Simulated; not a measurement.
# Ru2F6, PBE: a self-consistent calculation at fixed positions

Program: an electronic-structure code (development build), plane waves with its own PAW datasets. The cell matches entry 2310598 of the Crystallography Open Database, at 0.972 times its volume per atom.

## Input

Lengths are in Å, energies in eV and positions fractional. Keys for the starting density, mixing and convergence are left out.

```yaml
crystal:
  lattice:
    - [0.0, -2.769127, 4.066525]
    - [2.259148, -1.601336, -4.066525]
    - [3.097889, 1.601336, 4.066525]
  atoms:
    - { symbol: Ru, position: [0.0, 0.0, 0.0] }
    - { symbol: Ru, position: [0.5, 0.5, 0.5] }
    - { symbol: F, position: [0.4, 0.9, 0.75] }
    - { symbol: F, position: [0.1, 0.25, 0.75] }
    - { symbol: F, position: [0.75, 0.6, 0.75] }
    - { symbol: F, position: [0.6, 0.1, 0.25] }
    - { symbol: F, position: [0.9, 0.75, 0.25] }
    - { symbol: F, position: [0.25, 0.4, 0.25] }
kpoints:
  mp_grid: { grid: [5, 5, 4], shift: [0.0, 0.0, 0.0] }
magnetization:
  spin_polarized: false
scf:
  occupations: { method: cold, width: 0.069 }
  lower_state_search: "off"
hamiltonian:
  pseudopotentials: { kind: paw }
  xc: pbe
basis:
  ecutwfc: 420
```

## Result

- Free energy: -16603.1297 eV per cell, -2075.3912 eV per atom (its zero depends on the PAW datasets)
- Energy extrapolated to zero smearing: -16603.1289 eV per cell
- Valence electrons: 74
- k-points at the start of the run: 33
- Spin: not polarised

Electrons near each atom are the smooth valence density's integral over a sphere (radii in Å: Ru 1.40, F 0.96). The spheres may overlap, only waves up to 11 Å⁻¹ are summed, and the values aren't ionic charges.

| Atom | Electrons |
|---|---|
| Ru 1 | 15.64 |
| Ru 2 | 15.64 |
| F 3 | 6.75 |
| F 4 | 6.75 |
| F 5 | 6.75 |
| F 6 | 6.75 |
| F 7 | 6.75 |
| F 8 | 6.75 |

Long-wave Fourier components of the smooth valence density, as its integral over the cell times exp(-iG·r), in electrons:

| h k l | d, Å | Re | Im |
|---|---|---|---|
| 1 0 1 | 3.612 | 23.8 | 0.00 |
| 0 1 -1 | 3.612 | 23.8 | 0.00 |
| 1 -1 0 | 3.612 | 23.8 | 0.00 |
| 1 0 -1 | 2.661 | 15.3 | 0.00 |
| 1 -1 2 | 2.661 | 15.3 | 0.00 |
| 0 1 1 | 2.661 | 15.3 | 0.00 |
| 1 1 0 | 2.460 | 1.40 | 0.00 |
| 2 -1 1 | 2.460 | 1.40 | 0.00 |
| 1 -2 1 | 2.460 | 1.40 | 0.00 |
| 0 0 2 | 2.271 | -12.7 | 0.00 |
| 1 1 -1 | 2.163 | -22.0 | 0.00 |
| 2 -1 0 | 2.163 | 22.0 | 0.00 |
| 2 -1 2 | 2.163 | -22.0 | 0.00 |
| 1 1 1 | 2.163 | 22.0 | 0.00 |

This state isn't known to be the ground state.
